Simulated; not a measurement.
# Se4In2Tl2, r2SCAN: a self-consistent calculation at fixed positions

Program: an electronic-structure code (development build), plane waves with its own PAW datasets. The cell is strained, with displaced atoms. It was generated, and needn't be a real material.

## Input

Lengths are in Å, energies in eV and positions fractional. Keys for the starting density, mixing and convergence are left out.

```yaml
crystal:
  lattice:
    - [-4.071357, 4.106252, 3.392267]
    - [4.039331, -4.024796, 3.258935]
    - [4.04068, 3.994119, -3.296563]
  atoms:
    - { symbol: Se, position: [0.6771, 0.168436, 0.839877] }
    - { symbol: Se, position: [0.172391, 0.328111, 0.494445] }
    - { symbol: Se, position: [0.31952, 0.818529, 0.160525] }
    - { symbol: Se, position: [0.828892, 0.677675, 0.506324] }
    - { symbol: In, position: [0.241654, 0.251945, 0.989405] }
    - { symbol: In, position: [0.747811, 0.750988, 0.00889] }
    - { symbol: Tl, position: [0.751705, 0.24811, 0.499512] }
    - { symbol: Tl, position: [0.248733, 0.74542, 0.49889] }
kpoints:
  mp_grid: { grid: [4, 4, 3], shift: [0.0, 0.0, 0.5] }
magnetization:
  spin_polarized: false
scf:
  occupations: { method: gaussian, width: 0.1237 }
  lower_state_search: "off"
hamiltonian:
  pseudopotentials: { kind: paw }
  xc: r2scan
basis:
  ecutwfc: 500
```

## Result

- Free energy: -56054.8697 eV per cell, -7006.8587 eV per atom (its zero depends on the PAW datasets)
- Energy extrapolated to zero smearing: -56054.8692 eV per cell
- Valence electrons: 116
- k-points at the start of the run: 26
- Spin: not polarised

Electrons near each atom are the smooth valence density's integral over a sphere (radii in Å: Se 1.40, In 1.40, Tl 1.40). The spheres may overlap, only waves up to 11 Å⁻¹ are summed, and the values aren't ionic charges.

| Atom | Electrons |
|---|---|
| Se 1 | 15.08 |
| Se 2 | 15.08 |
| Se 3 | 15.09 |
| Se 4 | 15.04 |
| In 5 | 11.23 |
| In 6 | 11.23 |
| Tl 7 | 11.44 |
| Tl 8 | 11.49 |

Long-wave Fourier components of the smooth valence density, as the integral over the cell of the density times exp(-iG·r), in electrons:

| h k l | d, Å | Re | Im |
|---|---|---|---|
| 1 -1 0 | 5.741 | -11.8 | 2.45 |
| 0 0 1 | 5.699 | -12.8 | 0.06 |
| 1 0 0 | 5.201 | 1.67 | -0.16 |
| 1 0 -1 | 5.158 | 1.53 | 0.16 |
| 0 1 0 | 5.111 | -0.28 | 0.75 |
| 0 1 -1 | 5.080 | -1.81 | -0.80 |
| 1 -1 1 | 4.049 | 8.39 | 0.86 |
| 1 -1 -1 | 4.040 | 7.90 | 0.33 |
| 1 1 -1 | 3.325 | 15.0 | 0.25 |
| 2 -1 0 | 3.222 | 32.5 | 0.09 |
| 2 -1 -1 | 3.209 | -35.3 | -0.07 |
| 1 0 1 | 3.195 | -32.9 | -0.08 |
| 0 1 1 | 3.172 | 33.1 | 0.70 |
| 1 0 -2 | 3.166 | 30.2 | 0.26 |

This state isn't known to be the ground state.
